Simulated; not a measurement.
# K4Rh8, a composed functional: a self-consistent calculation at fixed positions

Program: an electronic-structure code (development build), plane waves with its own PAW datasets. The cell is a known structure type with other elements put in, at an estimated volume. It was generated, and needn't be a real material.

## Input

Lengths are in Å, energies in eV and positions fractional. Keys for the starting density, mixing and convergence are left out.

```yaml
crystal:
  lattice:
    - [8.573892, 0.0, 0.0]
    - [0.0, 6.161423, 0.0]
    - [0.0, 0.0, 4.530458]
  atoms:
    - { symbol: K, position: [0.605, 0.713, 0.25] }
    - { symbol: K, position: [0.395, 0.287, 0.75] }
    - { symbol: K, position: [0.105, 0.787, 0.75] }
    - { symbol: K, position: [0.895, 0.213, 0.25] }
    - { symbol: Rh, position: [0.207, 0.029, 0.25] }
    - { symbol: Rh, position: [0.793, 0.971, 0.75] }
    - { symbol: Rh, position: [0.707, 0.471, 0.75] }
    - { symbol: Rh, position: [0.293, 0.529, 0.25] }
    - { symbol: Rh, position: [0.571, 0.163, 0.25] }
    - { symbol: Rh, position: [0.429, 0.837, 0.75] }
    - { symbol: Rh, position: [0.071, 0.337, 0.75] }
    - { symbol: Rh, position: [0.929, 0.663, 0.25] }
kpoints:
  mp_grid: { grid: [2, 3, 4], shift: [0.0, 0.5, 0.5] }
magnetization:
  spin_polarized: false
scf:
  occupations: { method: fermi_dirac }
  lower_state_search: "off"
hamiltonian:
  pseudopotentials: { kind: paw }
  xc: { exchange: rpw86, correlation: pbe }
basis:
  ecutwfc: 420
```

## Result

- Free energy: -57781.8435 eV per cell, -4815.1536 eV per atom (its zero depends on the PAW datasets)
- Energy extrapolated to zero smearing: -57781.4250 eV per cell
- Valence electrons: 172
- k-points at the start of the run: 8
- Spin: not polarised

Electrons near each atom are the smooth valence density's integral over a sphere (radii in Å: K 1.40, Rh 1.40). The spheres may overlap, only waves up to 11 Å⁻¹ are summed, and the values aren't ionic charges.

| Atom | Electrons |
|---|---|
| K 1 | 8.17 |
| K 2 | 8.17 |
| K 3 | 8.17 |
| K 4 | 8.17 |
| Rh 5 | 15.88 |
| Rh 6 | 15.88 |
| Rh 7 | 15.88 |
| Rh 8 | 15.88 |
| Rh 9 | 15.93 |
| Rh 10 | 15.93 |
| Rh 11 | 15.93 |
| Rh 12 | 15.93 |

Long-wave Fourier components of the smooth valence density, as its integral over the cell times exp(-iG·r), in electrons:

| h k l | d, Å | Re | Im |
|---|---|---|---|
| 1 1 0 | 5.003 | -6.67 | 0.00 |
| 1 -1 0 | 5.003 | -6.67 | 0.00 |
| 2 0 0 | 4.287 | -5.85 | 0.00 |
| 1 0 1 | 4.006 | -12.3 | 0.00 |
| 1 0 -1 | 4.006 | 12.3 | 0.00 |
| 2 1 0 | 3.519 | -14.9 | 0.00 |
| 2 -1 0 | 3.519 | 14.9 | 0.00 |
| 1 1 1 | 3.358 | 16.7 | 0.00 |
| 1 1 -1 | 3.358 | -16.7 | 0.00 |
| 1 -1 1 | 3.358 | -16.7 | 0.00 |
| 1 -1 -1 | 3.358 | 16.7 | 0.00 |
| 0 2 0 | 3.081 | 2.30 | 0.00 |
| 1 2 0 | 2.899 | 7.01 | 0.00 |
| 1 -2 0 | 2.899 | -7.01 | 0.00 |

This state isn't known to be the ground state.
